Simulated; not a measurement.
# Al2ZnTe5O6Sr2Cu, PBE: a self-consistent calculation at fixed positions

Program: an electronic-structure code (development build), plane waves with its own PAW datasets. The cell is a stack of two films. It was generated, and needn't be a real material.

## Input

Lengths are in Å, energies in eV and positions fractional. Keys for the starting density, mixing and convergence are left out.

```yaml
crystal:
  lattice:
    - [6.430449, 0.04071, -0.044521]
    - [2.415136, -4.953641, 0.002389]
    - [-0.072816, -0.040482, 10.454328]
  atoms:
    - { symbol: Al, position: [0.789604, 0.903709, 0.153459] }
    - { symbol: Zn, position: [0.989724, 0.376303, 0.453769] }
    - { symbol: Al, position: [0.36993, 0.654816, 0.297536] }
    - { symbol: Te, position: [0.484502, 0.827974, 0.06738] }
    - { symbol: Te, position: [0.073116, 0.573156, 0.224599] }
    - { symbol: Te, position: [0.676368, 0.271045, 0.37216] }
    - { symbol: Te, position: [0.302246, 0.894252, 0.511744] }
    - { symbol: O, position: [0.587779, 0.719697, 0.84965] }
    - { symbol: O, position: [0.636273, 0.224975, 0.888636] }
    - { symbol: O, position: [0.374219, 0.233874, 0.703278] }
    - { symbol: O, position: [0.339374, 0.775344, 0.681743] }
    - { symbol: O, position: [0.099448, 0.711259, 0.882869] }
    - { symbol: O, position: [0.913435, 0.265479, 0.689486] }
    - { symbol: Sr, position: [0.869724, 0.796914, 0.681054] }
    - { symbol: Sr, position: [0.145672, 0.176368, 0.876934] }
    - { symbol: Cu, position: [0.430539, 0.540597, 0.778659] }
    - { symbol: Te, position: [0.760364, 0.857019, 0.963508] }
kpoints:
  mp_grid: { grid: [3, 4, 2], shift: [0.0, 0.0, 0.5] }
magnetization:
  spin_polarized: false
scf:
  occupations: { method: fermi_dirac }
  lower_state_search: "off"
hamiltonian:
  pseudopotentials: { kind: paw }
  xc: pbe
basis:
  ecutwfc: 420
```

## Result

- Free energy: -56392.7132 eV per cell, -3317.2184 eV per atom (its zero depends on the PAW datasets)
- Energy extrapolated to zero smearing: -56392.5916 eV per cell
- Valence electrons: 173
- k-points at the start of the run: 12
- Spin: not polarised

Electrons near each atom are the smooth valence density's integral over a sphere (radii in Å: Al 1.40, Zn 1.40, Te 1.40, O 0.95, Sr 1.40, Cu 1.40). The spheres may overlap, only waves up to 11 Å⁻¹ are summed, and the values aren't ionic charges.

| Atom | Electrons |
|---|---|
| Al 1 | 3.62 |
| Zn 2 | 11.20 |
| Al 3 | 2.66 |
| Te 4 | 14.81 |
| Te 5 | 14.63 |
| Te 6 | 14.33 |
| Te 7 | 14.43 |
| O 8 | 5.74 |
| O 9 | 5.60 |
| O 10 | 5.45 |
| O 11 | 6.00 |
| O 12 | 5.59 |
| O 13 | 5.46 |
| Sr 14 | 8.02 |
| Sr 15 | 8.12 |
| Cu 16 | 20.27 |
| Te 17 | 15.25 |

Long-wave Fourier components of the smooth valence density, as its integral over the cell times exp(-iG·r), in electrons:

| h k l | d, Å | Re | Im |
|---|---|---|---|
| 0 0 1 | 10.453 | 6.90 | 26.5 |
| 1 0 0 | 5.797 | -12.9 | -3.22 |
| 0 0 2 | 5.227 | -6.28 | 20.9 |
| 1 0 -1 | 5.104 | -22.8 | 28.9 |
| 1 0 1 | 5.036 | -4.13 | -4.94 |
| 1 1 0 | 4.986 | 4.28 | -5.46 |
| 0 1 0 | 4.969 | -7.83 | 21.2 |
| 1 1 -1 | 4.511 | -21.1 | 1.01 |
| 0 1 1 | 4.501 | 1.02 | 27.7 |
| 1 1 1 | 4.490 | -12.5 | 30.8 |
| 0 1 -1 | 4.474 | 13.6 | 24.2 |
| 1 0 -2 | 3.913 | 16.0 | 11.8 |
| 1 0 2 | 3.852 | -12.0 | 9.39 |
| 1 1 -2 | 3.619 | -9.97 | -40.3 |

This state isn't known to be the ground state.
